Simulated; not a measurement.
# Sn8Au8Mg8, a composed functional: a self-consistent calculation at fixed positions

Program: an electronic-structure code (development build), plane waves with its own PAW datasets. The cell is strained, with displaced atoms. It was generated, and needn't be a real material.

## Input

Lengths are in Å, energies in eV and positions fractional. Keys for the starting density, mixing and convergence are left out.

```yaml
crystal:
  lattice:
    - [0.025848, 6.396553, 6.572254]
    - [9.557405, 0.087988, 3.236911]
    - [6.432186, 0.109163, -6.655569]
  atoms:
    - { symbol: Sn, position: [0.009635, 0.993969, 0.008168] }
    - { symbol: Sn, position: [0.489599, 0.002208, 0.983937] }
    - { symbol: Sn, position: [0.978928, 0.989354, 0.487169] }
    - { symbol: Sn, position: [0.973956, 0.524915, 0.218465] }
    - { symbol: Sn, position: [0.485369, 0.010544, 0.501478] }
    - { symbol: Sn, position: [0.503891, 0.48471, 0.279346] }
    - { symbol: Sn, position: [0.002298, 0.491646, 0.748449] }
    - { symbol: Sn, position: [0.488483, 0.503577, 0.751131] }
    - { symbol: Au, position: [0.240494, 0.145143, 0.056915] }
    - { symbol: Au, position: [0.771135, 0.103838, 0.087465] }
    - { symbol: Au, position: [0.250946, 0.143969, 0.540888] }
    - { symbol: Au, position: [0.26493, 0.620384, 0.327007] }
    - { symbol: Au, position: [0.749303, 0.136651, 0.569656] }
    - { symbol: Au, position: [0.764255, 0.62461, 0.327707] }
    - { symbol: Au, position: [0.250167, 0.620685, 0.822814] }
    - { symbol: Au, position: [0.752408, 0.619237, 0.812322] }
    - { symbol: Mg, position: [0.511033, 0.231089, 0.147337] }
    - { symbol: Mg, position: [0.003862, 0.249968, 0.135795] }
    - { symbol: Mg, position: [0.486531, 0.268583, 0.607752] }
    - { symbol: Mg, position: [0.499284, 0.746248, 0.371174] }
    - { symbol: Mg, position: [0.009568, 0.260719, 0.628972] }
    - { symbol: Mg, position: [0.001058, 0.73744, 0.388626] }
    - { symbol: Mg, position: [0.501971, 0.745062, 0.891268] }
    - { symbol: Mg, position: [0.991211, 0.765075, 0.870599] }
kpoints:
  mp_grid: { grid: [3, 3, 3], shift: [0.0, 0.0, 0.5] }
magnetization:
  spin_polarized: false
scf:
  occupations: { method: fermi_dirac }
  lower_state_search: "off"
hamiltonian:
  pseudopotentials: { kind: paw }
  xc: { exchange: slater, correlation: none }
basis:
  ecutwfc: 420
```

## Result

- Free energy: -162137.5821 eV per cell, -6755.7326 eV per atom (its zero depends on the PAW datasets)
- Energy extrapolated to zero smearing: -162137.4345 eV per cell
- Valence electrons: 344
- k-points at the start of the run: 14
- Spin: not polarised

Electrons near each atom are the smooth valence density's integral over a sphere (radii in Å: Sn 1.40, Au 1.40, Mg 1.40). The spheres may overlap, only waves up to 11 Å⁻¹ are summed, and the values aren't ionic charges.

| Atom | Electrons |
|---|---|
| Sn 1 | 12.28 |
| Sn 2 | 12.25 |
| Sn 3 | 12.29 |
| Sn 4 | 12.31 |
| Sn 5 | 12.33 |
| Sn 6 | 12.36 |
| Sn 7 | 12.37 |
| Sn 8 | 12.26 |
| Au 9 | 17.98 |
| Au 10 | 17.95 |
| Au 11 | 17.99 |
| Au 12 | 18.02 |
| Au 13 | 17.99 |
| Au 14 | 18.00 |
| Au 15 | 17.93 |
| Au 16 | 17.92 |
| Mg 17 | 8.95 |
| Mg 18 | 9.00 |
| Mg 19 | 9.05 |
| Mg 20 | 8.95 |
| Mg 21 | 8.95 |
| Mg 22 | 9.04 |
| Mg 23 | 8.89 |
| Mg 24 | 8.92 |

Long-wave Fourier components of the smooth valence density, as its integral over the cell times exp(-iG·r), in electrons:

| h k l | d, Å | Re | Im |
|---|---|---|---|
| 1 0 -1 | 7.914 | 4.02 | -0.39 |
| 0 1 1 | 7.813 | 3.14 | -1.64 |
| 1 1 0 | 7.469 | -3.43 | 4.20 |
| 0 1 0 | 7.413 | -4.57 | -2.40 |
| 1 0 0 | 6.433 | 3.11 | -0.32 |
| 0 0 1 | 6.044 | -4.95 | -4.08 |
| 1 -1 -1 | 5.832 | 2.31 | 7.97 |
| 1 1 -1 | 5.069 | -3.75 | -2.99 |
| 0 2 1 | 4.893 | -1.61 | 2.27 |
| 1 -1 -2 | 4.624 | 0.40 | -10.8 |
| 1 2 0 | 4.561 | 0.12 | 8.78 |
| 2 1 -1 | 4.411 | 4.89 | -7.13 |
| 1 1 1 | 4.399 | -1.16 | -7.00 |
| 1 2 1 | 4.358 | -0.25 | -2.28 |

This state isn't known to be the ground state.
